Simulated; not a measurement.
# Zn2Te2, r2SCAN: a self-consistent calculation at fixed positions

Program: an electronic-structure code (development build), plane waves with its own PAW datasets. The cell is a crystal's, with a point defect. It was generated, and needn't be a real material.

## Input

Lengths are in Å, energies in eV and positions fractional. Keys for the starting density, mixing and convergence are left out.

```yaml
crystal:
  lattice:
    - [-2.956346, 5.911057, 2.959733]
    - [3.114467, 0.031529, 3.054795]
    - [3.039578, 2.943936, 0.106418]
  atoms:
    - { symbol: Zn, position: [0.9991, 0.982999, 0.015614] }
    - { symbol: Te, position: [0.491216, 0.499951, 0.992465] }
    - { symbol: Te, position: [0.115437, 0.373911, 0.265759] }
    - { symbol: Zn, position: [0.618843, 0.854092, 0.276137] }
kpoints:
  mp_grid: { grid: [3, 5, 5], shift: [0.0, 0.0, 0.5] }
magnetization:
  spin_polarized: false
scf:
  occupations: { method: gaussian, width: 0.0889 }
  lower_state_search: "off"
hamiltonian:
  pseudopotentials: { kind: paw }
  xc: r2scan
basis:
  ecutwfc: 500
```

## Result

- Free energy: -20640.7440 eV per cell, -5160.1860 eV per atom (its zero depends on the PAW datasets)
- Energy extrapolated to zero smearing: -20640.7437 eV per cell
- Valence electrons: 56
- k-points at the start of the run: 38
- Spin: not polarised

Electrons near each atom are the smooth valence density's integral over a sphere (radii in Å: Zn 1.40, Te 1.40). The spheres may overlap, only waves up to 11 Å⁻¹ are summed, and the values aren't ionic charges.

| Atom | Electrons |
|---|---|
| Zn 1 | 11.40 |
| Te 2 | 14.34 |
| Te 3 | 14.35 |
| Zn 4 | 11.40 |

Long-wave Fourier components of the smooth valence density, as its integral over the cell times exp(-iG·r), in electrons:

| h k l | d, Å | Re | Im |
|---|---|---|---|
| 1 0 0 | 6.819 | -0.58 | -2.51 |
| 0 1 1 | 3.703 | -2.23 | 1.17 |
| 0 1 0 | 3.620 | -3.55 | 0.65 |
| 1 1 1 | 3.529 | 20.1 | 21.1 |
| 1 0 1 | 3.527 | -1.99 | -3.53 |
| 1 -1 0 | 3.479 | 19.9 | 19.3 |
| 2 0 0 | 3.409 | 21.2 | -18.0 |
| 0 0 1 | 3.366 | 16.7 | -19.5 |
| 1 -1 -1 | 3.034 | 0.13 | -1.92 |
| 1 1 0 | 2.974 | 0.06 | -0.49 |
| 2 0 1 | 2.941 | -0.10 | 1.37 |
| 2 1 1 | 2.766 | -0.03 | -0.74 |
| 2 -1 0 | 2.753 | -1.23 | -0.21 |
| 1 0 -1 | 2.681 | -0.01 | 1.06 |

This state isn't known to be the ground state.
